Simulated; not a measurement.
# Eu2C4, PBE +U: a self-consistent calculation at fixed positions

Program: an electronic-structure code (development build), plane waves with its own PAW datasets. The cell matches entry 4324730 of the Crystallography Open Database, at 1.034 times its volume per atom.

## Input

Lengths are in Å, energies in eV and positions fractional. Keys for the starting density, mixing and convergence are left out.

```yaml
crystal:
  lattice:
    - [3.54347, 2.229929, 0.0]
    - [3.54347, -2.229929, 0.0]
    - [2.234106, 0.0, -7.344874]
  atoms:
    - { symbol: Eu, position: [0.18282, 0.81718, 0.75] }
    - { symbol: Eu, position: [0.81718, 0.18282, 0.25] }
    - { symbol: C, position: [0.4333, 0.1319, 0.9459] }
    - { symbol: C, position: [0.8681, 0.5667, 0.5541] }
    - { symbol: C, position: [0.5667, 0.8681, 0.0541] }
    - { symbol: C, position: [0.1319, 0.4333, 0.4459] }
kpoints:
  mp_grid: { grid: [5, 5, 3], shift: [0.0, 0.0, 0.0] }
magnetization:
  spin_polarized: true
  magnetic_field: 14.62
scf:
  occupations: { method: fermi_dirac }
hamiltonian:
  pseudopotentials: { kind: paw }
  xc: pbe
  hubbard:
    projectors: all-electron-ortho-atomic
    sites: [{ species: Eu, l: f, u_eff: 4.2 }]
basis:
  ecutwfc: 420
```

## Result

- Free energy: -18535.8738 eV per cell, -3089.3123 eV per atom (its zero depends on the PAW datasets)
- Energy extrapolated to zero smearing: -18535.8663 eV per cell
- Valence electrons: 50
- k-points at the start of the run: 24
- Spin: collinear
- Total spin moment of the cell: about 14.0 μB

Electrons near each atom are the smooth valence density's integral over a sphere (radii in Å: Eu 1.40, C 1.06). The spheres may overlap, only waves up to 11 Å⁻¹ are summed, and the values aren't ionic charges. The spin moments are the program's own, from other spheres that don't overlap.

| Atom | Electrons | Spin moment, μB |
|---|---|---|
| Eu 1 | 14.77 | 6.80 |
| Eu 2 | 14.77 | 6.80 |
| C 3 | 4.33 | -0.01 |
| C 4 | 4.33 | -0.01 |
| C 5 | 4.33 | -0.01 |
| C 6 | 4.33 | -0.01 |

Long-wave Fourier components of the smooth valence density, as its integral over the cell times exp(-iG·r), in electrons:

| h k l | d, Å | Re | Im |
|---|---|---|---|
| 0 1 0 | 3.726 | 7.91 | 0.00 |
| 1 0 0 | 3.726 | 7.91 | 0.00 |
| 0 0 2 | 3.672 | -14.0 | 0.00 |
| 0 1 1 | 3.561 | -11.4 | 0.00 |
| 1 0 1 | 3.561 | 11.4 | 0.00 |
| 1 1 0 | 3.390 | 11.6 | 0.00 |
| 0 1 -1 | 3.127 | 25.4 | 0.00 |
| 1 0 -1 | 3.127 | -25.4 | 0.00 |
| 1 1 2 | 2.956 | -28.6 | 0.00 |
| 0 1 2 | 2.854 | -5.09 | 0.00 |
| 1 0 2 | 2.854 | -5.09 | 0.00 |
| 0 1 -2 | 2.429 | -9.91 | 0.00 |
| 1 0 -2 | 2.429 | -9.91 | 0.00 |
| 1 -1 0 | 2.230 | -11.3 | 0.00 |

This state isn't known to be the ground state.
